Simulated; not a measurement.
# Ag2Cd4Ga2S8, a composed functional: a self-consistent calculation at fixed positions

Program: an electronic-structure code (development build), plane waves with its own PAW datasets. The cell is strained, with displaced atoms. It was generated, and needn't be a real material. It carries a charge of -1 e.

## Input

Lengths are in Å, energies in eV and positions fractional. Keys for the starting density, mixing and convergence are left out.

```yaml
crystal:
  lattice:
    - [8.403934, 0.0889, 0.117343]
    - [0.075792, 6.789909, 0.09052]
    - [0.095169, 0.086111, 6.789954]
  atoms:
    - { symbol: Ag, position: [0.005037, 0.308699, 0.490781] }
    - { symbol: Ag, position: [0.508029, 0.664952, 0.024136] }
    - { symbol: Cd, position: [0.265779, 0.843958, 0.526211] }
    - { symbol: Cd, position: [0.25887, 0.165354, 0.010679] }
    - { symbol: Cd, position: [0.758038, 0.811176, 0.512822] }
    - { symbol: Cd, position: [0.743607, 0.198793, 0.006089] }
    - { symbol: Ga, position: [0.481372, 0.32115, 0.518627] }
    - { symbol: Ga, position: [0.003703, 0.645914, 0.996557] }
    - { symbol: S, position: [0.252648, 0.149848, 0.376659] }
    - { symbol: S, position: [0.260903, 0.824446, 0.894831] }
    - { symbol: S, position: [0.735283, 0.157213, 0.38792] }
    - { symbol: S, position: [0.755903, 0.857243, 0.872219] }
    - { symbol: S, position: [0.978427, 0.690206, 0.365172] }
    - { symbol: S, position: [0.483825, 0.317056, 0.874756] }
    - { symbol: S, position: [0.500023, 0.649068, 0.394218] }
    - { symbol: S, position: [0.007007, 0.376681, 0.905482] }
kpoints:
  mp_grid: { grid: [2, 3, 3], shift: [0.0, 0.0, 0.0] }
magnetization:
  spin_polarized: false
scf:
  occupations: { method: fermi_dirac, width: 0.0919 }
  lower_state_search: "off"
hamiltonian:
  pseudopotentials: { kind: paw }
  xc: { exchange: b88, correlation: none }
total_charge: -1
basis:
  ecutwfc: 420
```

## Result

- Free energy: -62501.4163 eV per cell, -3906.3385 eV per atom (its zero depends on the PAW datasets)
- Energy extrapolated to zero smearing: -62501.3602 eV per cell
- Valence electrons: 193
- k-points at the start of the run: 10
- Spin: not polarised

Electrons near each atom are the smooth valence density's integral over a sphere (radii in Å: Ag 1.40, Cd 1.40, Ga 1.40, S 1.32). The spheres may overlap, only waves up to 11 Å⁻¹ are summed, and the values aren't ionic charges.

| Atom | Electrons |
|---|---|
| Ag 1 | 18.00 |
| Ag 2 | 18.07 |
| Cd 3 | 18.87 |
| Cd 4 | 18.91 |
| Cd 5 | 18.99 |
| Cd 6 | 18.77 |
| Ga 7 | 11.97 |
| Ga 8 | 12.32 |
| S 9 | 5.53 |
| S 10 | 5.41 |
| S 11 | 5.36 |
| S 12 | 5.35 |
| S 13 | 5.44 |
| S 14 | 5.48 |
| S 15 | 5.41 |
| S 16 | 5.65 |

Long-wave Fourier components of the smooth valence density, as the integral over the cell of the density times exp(-iG·r), in electrons:

| h k l | d, Å | Re | Im |
|---|---|---|---|
| 1 0 0 | 8.400 | -3.41 | -1.29 |
| 0 1 0 | 6.787 | 5.25 | -2.62 |
| 0 0 1 | 6.786 | 0.57 | -0.12 |
| 1 0 1 | 5.351 | -8.47 | -0.13 |
| 1 1 0 | 5.335 | -4.48 | -13.0 |
| 1 -1 0 | 5.225 | 1.35 | 2.73 |
| 1 0 -1 | 5.209 | -11.2 | 1.29 |
| 0 1 1 | 4.861 | -9.80 | -10.9 |
| 0 1 -1 | 4.739 | -3.97 | -14.3 |
| 1 1 1 | 4.273 | 0.31 | 1.79 |
| 2 0 0 | 4.200 | -12.5 | 6.47 |
| 1 -1 -1 | 4.145 | -7.26 | -0.03 |
| 1 -1 1 | 4.135 | -1.29 | -5.17 |
| 1 1 -1 | 4.120 | 9.30 | 1.36 |

This state isn't known to be the ground state.
